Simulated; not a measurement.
# Br6C2H2, a composed functional: a self-consistent calculation at fixed positions

Program: an electronic-structure code (development build), plane waves with its own PAW datasets. The cell is strained, with displaced atoms. It was generated, and needn't be a real material.

## Input

Lengths are in Å, energies in eV and positions fractional. Keys for the starting density, mixing and convergence are left out.

```yaml
crystal:
  lattice:
    - [3.276003, 5.586522, 0.13166]
    - [-3.024171, 5.441127, 0.087832]
    - [0.050496, 0.146006, 7.297888]
  atoms:
    - { symbol: Br, position: [0.69385, 0.941976, 0.001943] }
    - { symbol: Br, position: [0.056815, 0.633098, 0.500955] }
    - { symbol: Br, position: [0.368829, 0.694744, 0.998024] }
    - { symbol: Br, position: [0.310656, 0.05796, 0.503234] }
    - { symbol: Br, position: [0.947395, 0.361557, 0.001815] }
    - { symbol: Br, position: [0.63107, 0.309644, 0.498769] }
    - { symbol: C, position: [0.66357, 0.673376, 0.082547] }
    - { symbol: C, position: [0.334608, 0.336079, 0.582004] }
    - { symbol: H, position: [0.669788, 0.669785, 0.229261] }
    - { symbol: H, position: [0.329353, 0.334125, 0.730146] }
kpoints:
  mp_grid: { grid: [3, 4, 3], shift: [0.0, 0.0, 0.5] }
magnetization:
  spin_polarized: false
scf:
  occupations: { method: methfessel_paxton, width: 0.0629 }
  lower_state_search: "off"
hamiltonian:
  pseudopotentials: { kind: paw }
  xc:
    exchange: { pbe: { weight: 1.0, kappa: 0.827, mu: 0.1108 } }
    correlation: lda
basis:
  ecutwfc: 420
```

## Result

- Free energy: -17105.5208 eV per cell, -1710.5521 eV per atom (its zero depends on the PAW datasets)
- Energy extrapolated to zero smearing: -17105.5208 eV per cell
- Valence electrons: 52
- k-points at the start of the run: 19
- Spin: not polarised

Electrons near each atom are the smooth valence density's integral over a sphere (radii in Å: Br 1.40, C 1.06, H 0.66). The spheres may overlap, only waves up to 11 Å⁻¹ are summed, and the values aren't ionic charges.

| Atom | Electrons |
|---|---|
| Br 1 | 6.27 |
| Br 2 | 6.21 |
| Br 3 | 6.14 |
| Br 4 | 6.20 |
| Br 5 | 6.16 |
| Br 6 | 6.20 |
| C 7 | 4.10 |
| C 8 | 4.12 |
| H 9 | 0.90 |
| H 10 | 0.89 |

Long-wave Fourier components of the smooth valence density, as its integral over the cell times exp(-iG·r), in electrons:

| h k l | d, Å | Re | Im |
|---|---|---|---|
| 0 0 1 | 7.293 | 0.00 | 0.03 |
| 1 0 0 | 5.575 | -5.20 | -0.11 |
| 1 1 0 | 5.506 | -5.29 | 0.02 |
| 0 1 0 | 5.361 | -4.80 | 0.03 |
| 1 0 1 | 4.497 | 4.17 | 9.62 |
| 1 1 1 | 4.480 | -3.72 | -9.83 |
| 1 0 -1 | 4.364 | -3.81 | 9.48 |
| 0 1 1 | 4.337 | 4.01 | 9.43 |
| 1 1 -1 | 4.313 | 3.59 | -9.71 |
| 0 1 -1 | 4.302 | -3.30 | 9.46 |
| 0 0 2 | 3.647 | 23.7 | -5.42 |
| 2 1 0 | 3.236 | -2.96 | 0.09 |
| 1 -1 0 | 3.147 | -2.29 | 0.31 |
| 1 2 0 | 3.110 | -2.21 | -0.25 |

This state isn't known to be the ground state.
